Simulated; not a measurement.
# Au2Sn2Eu2, r2SCAN: a self-consistent calculation at fixed positions

Program: an electronic-structure code (development build), plane waves with its own PAW datasets. The cell is a known structure type with other elements put in, then strained and with its atoms displaced. It was generated, and needn't be a real material.

## Input

Lengths are in Å, energies in eV and positions fractional. Keys for the starting density, mixing and convergence are left out.

```yaml
crystal:
  lattice:
    - [-2.339818, 3.663394, 4.218577]
    - [4.742647, 0.048161, -0.007481]
    - [2.415746, 3.650151, -4.162508]
  atoms:
    - { symbol: Au, position: [0.921919, 0.697837, 0.526415] }
    - { symbol: Au, position: [0.435155, 0.593805, 0.12408] }
    - { symbol: Sn, position: [0.309729, 0.062199, 0.267509] }
    - { symbol: Sn, position: [0.712862, 0.007251, 0.681384] }
    - { symbol: Eu, position: [0.340466, 0.321762, 0.723558] }
    - { symbol: Eu, position: [0.938322, 0.463138, 0.134013] }
kpoints:
  mp_grid: { grid: [3, 5, 4], shift: [0.5, 0.0, 0.0] }
magnetization:
  spin_polarized: false
scf:
  occupations: { method: fermi_dirac, width: 0.0224 }
  lower_state_search: standard
hamiltonian:
  pseudopotentials: { kind: paw }
  xc: r2scan
basis:
  ecutwfc: 500
```

## Result

- Free energy: -55952.1578 eV per cell, -9325.3596 eV per atom (its zero depends on the PAW datasets)
- Energy extrapolated to zero smearing: -55952.1434 eV per cell
- Valence electrons: 100
- k-points at the start of the run: 31
- Spin: not polarised

Electrons near each atom are the smooth valence density's integral over a sphere (radii in Å: Au 1.40, Sn 1.40, Eu 1.40). The spheres may overlap, only waves up to 11 Å⁻¹ are summed, and the values aren't ionic charges.

| Atom | Electrons |
|---|---|
| Au 1 | 17.91 |
| Au 2 | 18.24 |
| Sn 3 | 12.82 |
| Sn 4 | 12.36 |
| Eu 5 | 14.76 |
| Eu 6 | 14.76 |

Long-wave Fourier components of the smooth valence density, as its integral over the cell times exp(-iG·r), in electrons:

| h k l | d, Å | Re | Im |
|---|---|---|---|
| 1 0 0 | 5.549 | -2.14 | -4.78 |
| 0 0 1 | 5.467 | -3.71 | -6.40 |
| 1 0 -1 | 4.186 | -1.98 | -7.68 |
| 1 -1 -1 | 4.132 | 2.73 | 6.05 |
| 0 1 0 | 4.120 | -14.2 | 3.96 |
| 0 1 1 | 4.016 | -7.50 | 3.88 |
| 1 -1 0 | 3.942 | 7.53 | -5.70 |
| 1 0 1 | 3.656 | -21.2 | -10.2 |
| 1 1 0 | 2.906 | -16.6 | 10.4 |
| 1 -1 -2 | 2.890 | -16.1 | -7.58 |
| 2 -1 -1 | 2.885 | -12.2 | -3.43 |
| 0 1 -1 | 2.854 | -18.9 | -14.2 |
| 2 0 0 | 2.775 | 3.80 | 33.1 |
| 1 1 1 | 2.770 | -13.6 | -20.0 |

This state isn't known to be the ground state.
